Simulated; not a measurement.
# Mg7F16, PBE: a self-consistent calculation at fixed positions

Program: an electronic-structure code (development build), plane waves with its own PAW datasets. The cell is a crystal's, with a point defect. It was generated, and needn't be a real material.

## Input

Lengths are in Å, energies in eV and positions fractional. Keys for the starting density, mixing and convergence are left out.

```yaml
crystal:
  lattice:
    - [4.61250402, 4.61250402, 0.0]
    - [-4.61250402, 4.61250402, 0.0]
    - [0.0, 0.0, 6.08850531]
  atoms:
    - { symbol: Mg, position: [0.0, 0.0, 0.5] }
    - { symbol: Mg, position: [0.5, 0.5, 0.0] }
    - { symbol: Mg, position: [0.5, 0.5, 0.5] }
    - { symbol: Mg, position: [0.5, 0.0, 0.25] }
    - { symbol: Mg, position: [0.5, 0.0, 0.75] }
    - { symbol: Mg, position: [0.0, 0.5, 0.25] }
    - { symbol: Mg, position: [0.0, 0.5, 0.75] }
    - { symbol: F, position: [0.317855893, 0.0, 0.0], spin: 0.1667 }
    - { symbol: F, position: [0.304, 0.0, 0.5] }
    - { symbol: F, position: [0.804, 0.5, 0.0] }
    - { symbol: F, position: [0.804, 0.5, 0.5] }
    - { symbol: F, position: [0.682144107, 0.0, 0.0], spin: 0.1667 }
    - { symbol: F, position: [0.696, 0.0, 0.5] }
    - { symbol: F, position: [0.196, 0.5, 0.0] }
    - { symbol: F, position: [0.196, 0.5, 0.5] }
    - { symbol: F, position: [0.5, 0.696, 0.25] }
    - { symbol: F, position: [0.5, 0.696, 0.75] }
    - { symbol: F, position: [0.0, 0.204911734, 0.261367008], spin: 0.1667 }
    - { symbol: F, position: [0.0, 0.204911734, 0.738632992], spin: 0.1667 }
    - { symbol: F, position: [0.5, 0.304, 0.25] }
    - { symbol: F, position: [0.5, 0.304, 0.75] }
    - { symbol: F, position: [0.0, 0.795088266, 0.261367008], spin: 0.1667 }
    - { symbol: F, position: [0.0, 0.795088266, 0.738632992], spin: 0.1667 }
kpoints:
  mp_grid: { grid: [3, 3, 3], shift: [0.0, 0.0, 0.5] }
magnetization:
  spin_polarized: true
scf:
  occupations: { method: fermi_dirac }
hamiltonian:
  pseudopotentials: { kind: paw }
  xc: pbe
basis:
  ecutwfc: 420
total_charge: -1
```

## Result

- Free energy: -26425.9384 eV per cell, -1148.9538 eV per atom (its zero depends on the PAW datasets)
- Energy extrapolated to zero smearing: -26425.8181 eV per cell
- Valence electrons: 183
- k-points at the start of the run: 8
- Spin: collinear
- Total spin moment of the cell: about 0.8 μB

Electrons near each atom are the smooth valence density's integral over a sphere (radii in Å: Mg 1.40, F 0.96). The spheres may overlap, only waves up to 11 Å⁻¹ are summed, and the values aren't ionic charges. The spin moments are the program's own, from other spheres that don't overlap.

| Atom | Electrons | Spin moment, μB |
|---|---|---|
| Mg 1 | 9.98 | 0.00 |
| Mg 2 | 9.94 | 0.00 |
| Mg 3 | 9.95 | 0.00 |
| Mg 4 | 10.10 | 0.00 |
| Mg 5 | 10.10 | 0.00 |
| Mg 6 | 10.11 | 0.00 |
| Mg 7 | 10.11 | 0.00 |
| F 8 | 6.69 | 0.17 |
| F 9 | 6.79 | 0.00 |
| F 10 | 6.79 | 0.00 |
| F 11 | 6.79 | 0.01 |
| F 12 | 6.69 | 0.17 |
| F 13 | 6.79 | 0.00 |
| F 14 | 6.79 | 0.00 |
| F 15 | 6.79 | 0.01 |
| F 16 | 6.79 | 0.00 |
| F 17 | 6.79 | 0.00 |
| F 18 | 6.71 | 0.10 |
| F 19 | 6.71 | 0.10 |
| F 20 | 6.79 | 0.00 |
| F 21 | 6.79 | 0.00 |
| F 22 | 6.71 | 0.10 |
| F 23 | 6.71 | 0.10 |

Long-wave Fourier components of the smooth valence density, as its integral over the cell times exp(-iG·r), in electrons:

| h k l | d, Å | Re | Im |
|---|---|---|---|
| 0 1 0 | 6.523 | -10.2 | 0.00 |
| 1 0 0 | 6.523 | -9.76 | 0.00 |
| 0 0 1 | 6.088 | -10.6 | 0.00 |
| 1 1 0 | 4.612 | -10.6 | 0.00 |
| 1 -1 0 | 4.612 | -10.6 | 0.00 |
| 0 1 1 | 4.451 | -8.58 | 0.00 |
| 0 1 -1 | 4.451 | -8.58 | 0.00 |
| 1 0 1 | 4.451 | -10.9 | 0.00 |
| 1 0 -1 | 4.451 | -10.9 | 0.00 |
| 1 1 1 | 3.677 | -9.05 | 0.00 |
| 1 1 -1 | 3.677 | -9.05 | 0.00 |
| 1 -1 1 | 3.677 | -9.05 | 0.00 |
| 1 -1 -1 | 3.677 | -9.05 | 0.00 |
| 0 2 0 | 3.261 | 59.7 | 0.00 |

This state isn't known to be the ground state.
